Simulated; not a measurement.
# F11NaZr2Ag, r2SCAN: a self-consistent calculation at fixed positions

Program: an electronic-structure code (development build), plane waves with its own PAW datasets. The cell matches entry 1509316 of the Crystallography Open Database, at 1.001 times its volume per atom.

## Input

Lengths are in Å, energies in eV and positions fractional. Keys for the starting density, mixing and convergence are left out.

```yaml
crystal:
  lattice:
    - [7.811969, 0.0, 0.0]
    - [-0.65737, 5.664152, 0.0]
    - [-2.145825, -1.884706, 5.087373]
  atoms:
    - { symbol: F, position: [0.3462, 0.7313, 0.6012] }
    - { symbol: F, position: [0.6538, 0.2687, 0.3988] }
    - { symbol: F, position: [0.0108, 0.3366, 0.3448] }
    - { symbol: F, position: [0.9892, 0.6634, 0.6552] }
    - { symbol: Na, position: [0.0, 0.0, 0.0] }
    - { symbol: F, position: [0.5, 0.5, 0.0] }
    - { symbol: F, position: [0.3136, 0.222, 0.519] }
    - { symbol: F, position: [0.6864, 0.778, 0.481] }
    - { symbol: Zr, position: [0.2311, 0.5042, 0.7359] }
    - { symbol: Zr, position: [0.7689, 0.4958, 0.2641] }
    - { symbol: F, position: [0.1106, 0.2627, 0.8416] }
    - { symbol: F, position: [0.8894, 0.7373, 0.1584] }
    - { symbol: F, position: [0.7144, 0.204, 0.9431] }
    - { symbol: F, position: [0.2856, 0.796, 0.0569] }
    - { symbol: Ag, position: [0.5, 0.0, 0.5] }
kpoints:
  mp_grid: { grid: [3, 4, 4], shift: [0.5, 0.0, 0.5] }
magnetization:
  spin_polarized: false
scf:
  occupations: { method: fermi_dirac }
  lower_state_search: "off"
hamiltonian:
  pseudopotentials: { kind: paw }
  xc: r2scan
basis:
  ecutwfc: 500
```

## Result

- Free energy: -26408.1407 eV per cell, -1760.5427 eV per atom (its zero depends on the PAW datasets)
- Energy extrapolated to zero smearing: -26408.0704 eV per cell
- Valence electrons: 129
- k-points at the start of the run: 24
- Spin: not polarised

Electrons near each atom are the smooth valence density's integral over a sphere (radii in Å: F 0.96, Na 1.40, Zr 1.40, Ag 1.40). The spheres may overlap, only waves up to 11 Å⁻¹ are summed, and the values aren't ionic charges.

| Atom | Electrons |
|---|---|
| F 1 | 6.77 |
| F 2 | 6.77 |
| F 3 | 6.80 |
| F 4 | 6.80 |
| Na 5 | 8.33 |
| F 6 | 6.79 |
| F 7 | 6.76 |
| F 8 | 6.76 |
| Zr 9 | 10.44 |
| Zr 10 | 10.44 |
| F 11 | 6.78 |
| F 12 | 6.78 |
| F 13 | 6.77 |
| F 14 | 6.77 |
| Ag 15 | 17.92 |

Long-wave Fourier components of the smooth valence density, as the integral over the cell of the density times exp(-iG·r), in electrons:

| h k l | d, Å | Re | Im |
|---|---|---|---|
| 1 0 0 | 7.045 | -5.43 | 0.00 |
| 1 0 -1 | 5.315 | -3.39 | 0.00 |
| 0 1 0 | 5.311 | -3.51 | 0.00 |
| 0 0 1 | 5.087 | -14.6 | 0.00 |
| 1 -1 0 | 4.847 | -14.3 | 0.00 |
| 0 1 -1 | 4.547 | -6.74 | 0.00 |
| 1 1 -1 | 4.147 | 56.3 | 0.00 |
| 1 1 0 | 3.817 | -8.31 | 0.00 |
| 2 0 -1 | 3.715 | -9.79 | 0.00 |
| 1 -1 1 | 3.561 | 3.06 | 0.00 |
| 2 0 0 | 3.523 | 4.45 | 0.00 |
| 1 0 1 | 3.488 | 42.4 | 0.00 |
| 1 -1 -1 | 3.460 | 36.3 | 0.00 |
| 2 -1 0 | 3.334 | 37.0 | 0.00 |

This state isn't known to be the ground state.
